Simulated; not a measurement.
# Au4H2Cr2, PBE with spin-orbit coupling: a self-consistent calculation at fixed positions

Program: an electronic-structure code (development build), plane waves with its own PAW datasets. The cell is a known structure type with other elements put in, at an estimated volume. It was generated, and needn't be a real material.

## Input

Lengths are in Å, energies in eV and positions fractional. Keys for the starting density, mixing and convergence are left out.

```yaml
crystal:
  lattice:
    - [5.800137, 0.0, 0.0]
    - [0.0, 5.156207, 0.0]
    - [0.0, 0.0, 3.526741]
  atoms:
    - { symbol: Au, position: [0.616, 0.991, 0.0] }
    - { symbol: Au, position: [0.116, 0.009, 0.5] }
    - { symbol: H, position: [0.492, 0.178, 0.0] }
    - { symbol: H, position: [0.992, 0.822, 0.5] }
    - { symbol: Cr, position: [0.0, 0.25, 0.0] }
    - { symbol: Cr, position: [0.5, 0.75, 0.5] }
    - { symbol: Au, position: [0.306, 0.486, 0.0] }
    - { symbol: Au, position: [0.806, 0.514, 0.5] }
kpoints:
  mp_grid: { grid: [3, 4, 5], shift: [0.5, 0.5, 0.5] }
magnetization:
  noncollinear: true
  spin_orbit: true
scf:
  occupations: { method: fermi_dirac }
hamiltonian:
  pseudopotentials: { kind: paw_fr }
  xc: pbe
basis:
  ecutwfc: 420
```

## Result

- Free energy: -59519.5366 eV per cell, -7439.9421 eV per atom (its zero depends on the PAW datasets)
- Energy extrapolated to zero smearing: -59519.4047 eV per cell
- Valence electrons: 106
- k-points at the start of the run: 12
- Spin: spinor wavefunctions, with every site's spin moment under 0.01 μB

Electrons near each atom are the smooth valence density's integral over a sphere (radii in Å: Au 1.40, H 0.66, Cr 1.40). The spheres may overlap, only waves up to 11 Å⁻¹ are summed, and the values aren't ionic charges.

| Atom | Electrons |
|---|---|
| Au 1 | 18.61 |
| Au 2 | 18.61 |
| H 3 | 1.34 |
| H 4 | 1.34 |
| Cr 5 | 14.53 |
| Cr 6 | 14.53 |
| Au 7 | 18.18 |
| Au 8 | 18.18 |

Long-wave Fourier components of the smooth valence density, as its integral over the cell times exp(-iG·r), in electrons:

| h k l | d, Å | Re | Im |
|---|---|---|---|
| 0 1 0 | 5.156 | 0.72 | 0.00 |
| 1 1 0 | 3.854 | -3.35 | -20.6 |
| 1 -1 0 | 3.854 | 3.35 | 20.6 |
| 1 0 1 | 3.013 | -7.96 | -6.57 |
| 1 0 -1 | 3.013 | -7.96 | -6.57 |
| 0 1 1 | 2.911 | 0.00 | -20.3 |
| 0 1 -1 | 2.911 | 0.00 | -20.3 |
| 2 0 0 | 2.900 | 5.06 | -7.72 |
| 1 1 1 | 2.602 | -8.65 | 32.2 |
| 1 1 -1 | 2.602 | -8.65 | 32.2 |
| 1 -1 1 | 2.602 | -8.65 | 32.2 |
| 1 -1 -1 | 2.602 | -8.65 | 32.2 |
| 0 2 0 | 2.578 | 22.0 | 0.00 |
| 2 1 0 | 2.528 | 17.7 | -31.9 |

A later search on this cell and these settings reached a state 78 meV per atom lower, so the state above isn't the ground state.
